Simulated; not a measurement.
# I4Be2F4Mn2, revPBE: a self-consistent calculation at fixed positions

Program: an electronic-structure code (development build), plane waves with its own PAW datasets. The cell is a stack of two films. It was generated, and needn't be a real material.

## Input

Lengths are in Å, energies in eV and positions fractional. Keys for the starting density, mixing and convergence are left out.

```yaml
crystal:
  lattice:
    - [6.147131, -0.016794, 0.0835]
    - [0.01537, -5.311227, -0.009317]
    - [0.129478, 0.015785, 9.167561]
  atoms:
    - { symbol: I, position: [0.914736, 0.778569, 0.508657] }
    - { symbol: I, position: [0.482017, 0.769779, 0.182402] }
    - { symbol: I, position: [0.910837, 0.27719, 0.191613] }
    - { symbol: I, position: [0.476374, 0.285956, 0.499237] }
    - { symbol: Be, position: [0.692702, 0.003107, 0.339198] }
    - { symbol: Be, position: [0.697147, 0.511249, 0.344689] }
    - { symbol: F, position: [0.022209, 0.617178, 0.94261] }
    - { symbol: F, position: [0.516372, 0.509556, 0.947392] }
    - { symbol: F, position: [0.279239, 0.010119, 0.85586] }
    - { symbol: F, position: [0.782999, 0.118068, 0.846821] }
    - { symbol: Mn, position: [0.495527, 0.306916, 0.766675] }
    - { symbol: Mn, position: [0.995712, 0.803281, 0.766627] }
kpoints:
  mp_grid: { grid: [3, 4, 2], shift: [0.5, 0.5, 0.0] }
magnetization:
  spin_polarized: false
scf:
  occupations: { method: fermi_dirac }
  lower_state_search: "off"
hamiltonian:
  pseudopotentials: { kind: paw }
  xc: revpbe
basis:
  ecutwfc: 420
```

## Result

- Free energy: -41303.0505 eV per cell, -3441.9209 eV per atom (its zero depends on the PAW datasets)
- Energy extrapolated to zero smearing: -41302.6799 eV per cell
- Valence electrons: 130
- k-points at the start of the run: 12
- Spin: not polarised

Electrons near each atom are the smooth valence density's integral over a sphere (radii in Å: I 1.40, Be 1.31, F 0.96, Mn 1.40). The spheres may overlap, only waves up to 11 Å⁻¹ are summed, and the values aren't ionic charges.

| Atom | Electrons |
|---|---|
| I 1 | 15.25 |
| I 2 | 15.13 |
| I 3 | 15.17 |
| I 4 | 15.27 |
| Be 5 | 2.05 |
| Be 6 | 2.16 |
| F 7 | 6.63 |
| F 8 | 6.64 |
| F 9 | 6.60 |
| F 10 | 6.60 |
| Mn 11 | 14.15 |
| Mn 12 | 14.24 |

Long-wave Fourier components of the smooth valence density, as its integral over the cell times exp(-iG·r), in electrons:

| h k l | d, Å | Re | Im |
|---|---|---|---|
| 0 0 1 | 9.165 | 2.89 | 12.5 |
| 1 0 0 | 6.145 | -4.91 | 13.9 |
| 0 1 0 | 5.311 | -1.54 | 0.33 |
| 1 0 1 | 5.171 | 7.67 | -1.44 |
| 1 0 -1 | 5.040 | -6.13 | -8.05 |
| 0 1 -1 | 4.603 | -4.56 | -3.38 |
| 0 1 1 | 4.588 | -2.17 | 7.89 |
| 0 0 2 | 4.582 | -11.2 | 7.48 |
| 1 1 0 | 4.030 | 14.2 | 23.9 |
| 1 -1 0 | 4.007 | 7.21 | -26.2 |
| 1 0 2 | 3.723 | 1.59 | -0.14 |
| 1 1 1 | 3.710 | -33.5 | -21.3 |
| 1 -1 1 | 3.700 | 25.8 | 37.2 |
| 1 1 -1 | 3.668 | 51.9 | -33.6 |

This state isn't known to be the ground state.
